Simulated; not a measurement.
# YAg, a composed functional: a self-consistent calculation at fixed positions

Program: an electronic-structure code (development build), plane waves with its own PAW datasets. The cell is a known structure type with other elements put in, at an estimated volume. It was generated, and needn't be a real material.

## Input

Lengths are in Å, energies in eV and positions fractional. Keys for the starting density, mixing and convergence are left out.

```yaml
crystal:
  lattice:
    - [3.712346, 0.0, 0.0]
    - [0.0, 3.712346, 0.0]
    - [0.0, 0.0, 3.712346]
  atoms:
    - { symbol: "Y", position: [0.0, 0.0, 0.0] }
    - { symbol: Ag, position: [0.5, 0.5, 0.5] }
kpoints:
  mp_grid: { grid: [3, 3, 3], shift: [0, 0, 0] }
magnetization:
  spin_polarized: false
scf:
  occupations: { method: fermi_dirac }
hamiltonian:
  pseudopotentials: { kind: paw }
  xc: { preset: r2scan0, exx: 0.095 }
basis:
  ecutwfc: 500
```

## Result

The hybrid ran on the mesh above. Its free energy and density were then corrected to a 5×5×5 mesh, by adding the change that an r2SCAN run showed between the two meshes.

- Free energy: -11463.7587 eV per cell, -5731.8794 eV per atom (its zero depends on the PAW datasets)
- Valence electrons: 30
- k-points at the start of the run: 4
- Spin: not polarised

Electrons near each atom are the smooth valence density's integral over a sphere (radii in Å: Y 1.40, Ag 1.40). The spheres may overlap, only waves up to 11 Å⁻¹ are summed, and the values aren't ionic charges.

| Atom | Electrons |
|---|---|
| Y 1 | 8.71 |
| Ag 2 | 18.11 |

Long-wave Fourier components of the smooth valence density, as its integral over the cell times exp(-iG·r), in electrons:

| h k l | d, Å | Re | Im |
|---|---|---|---|
| 0 0 1 | 3.712 | -8.08 | 0.00 |
| 0 1 0 | 3.712 | -8.08 | 0.00 |
| 1 0 0 | 3.712 | -8.08 | 0.00 |
| 0 1 1 | 2.625 | 15.7 | 0.00 |
| 0 1 -1 | 2.625 | 15.7 | 0.00 |
| 1 0 1 | 2.625 | 15.7 | 0.00 |
| 1 0 -1 | 2.625 | 15.7 | 0.00 |
| 1 1 0 | 2.625 | 15.7 | 0.00 |
| 1 -1 0 | 2.625 | 15.7 | 0.00 |
| 1 1 1 | 2.143 | -5.73 | 0.00 |
| 1 1 -1 | 2.143 | -5.73 | 0.00 |
| 1 -1 1 | 2.143 | -5.73 | 0.00 |
| 1 -1 -1 | 2.143 | -5.73 | 0.00 |
| 0 0 2 | 1.856 | 9.87 | 0.00 |

This state isn't known to be the ground state.
